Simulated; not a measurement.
# YHg, a composed functional: a self-consistent calculation at fixed positions

Program: an electronic-structure code (development build), plane waves with its own PAW datasets. The cell is a known structure type with other elements put in, then strained and with its atoms displaced. It was generated, and needn't be a real material.

## Input

Lengths are in Å, energies in eV and positions fractional. Keys for the starting density, mixing and convergence are left out.

```yaml
crystal:
  lattice:
    - [3.784666, -0.002984, -0.002878]
    - [-0.002984, 3.782, -0.001004]
    - [-0.002878, -0.001004, 3.784044]
  atoms:
    - { symbol: "Y", position: [0.041272, 0.062123, 0.994832] }
    - { symbol: Hg, position: [0.428734, 0.472043, 0.545257] }
kpoints:
  mp_grid: { grid: [3, 3, 3], shift: [0, 0, 0] }
magnetization:
  spin_polarized: false
scf:
  occupations: { method: gaussian, width: 0.2108 }
hamiltonian:
  pseudopotentials: { kind: paw }
  xc:
    exchange: pbe
    correlation: pbe
    exx: { coeff: 0.324, omega: 0.326 }
basis:
  ecutwfc: 420
```

## Result

The hybrid ran on the mesh above. Its free energy and density were then corrected to a 5×5×5 mesh, by adding the change that a PBE run showed between the two meshes.

- Free energy: -17670.2665 eV per cell, -8835.1333 eV per atom (its zero depends on the PAW datasets)
- Valence electrons: 31
- k-points at the start of the run: 14
- Spin: not polarised

Electrons near each atom are the smooth valence density's integral over a sphere (radii in Å: Y 1.40, Hg 1.40). The spheres may overlap, only waves up to 11 Å⁻¹ are summed, and the values aren't ionic charges.

| Atom | Electrons |
|---|---|
| Y 1 | 8.78 |
| Hg 2 | 18.73 |

Long-wave Fourier components of the smooth valence density, as its integral over the cell times exp(-iG·r), in electrons:

| h k l | d, Å | Re | Im |
|---|---|---|---|
| 1 0 0 | 3.785 | -7.01 | -8.11 |
| 0 0 1 | 3.784 | -7.65 | 4.38 |
| 0 1 0 | 3.782 | -8.51 | -5.09 |
| 1 0 -1 | 2.678 | 12.6 | 6.24 |
| 1 -1 0 | 2.677 | 15.2 | 3.60 |
| 0 1 -1 | 2.676 | 14.1 | 3.17 |
| 0 1 1 | 2.674 | 15.3 | -2.78 |
| 1 0 1 | 2.674 | 15.4 | 0.82 |
| 1 1 0 | 2.673 | 12.6 | 3.87 |
| 1 -1 -1 | 2.186 | -4.02 | -4.29 |
| 1 -1 1 | 2.185 | -5.37 | 0.67 |
| 1 1 -1 | 2.185 | -2.66 | -9.07 |
| 1 1 1 | 2.182 | -5.43 | -4.90 |
| 2 0 0 | 1.892 | 6.57 | 4.26 |

This state isn't known to be the ground state.
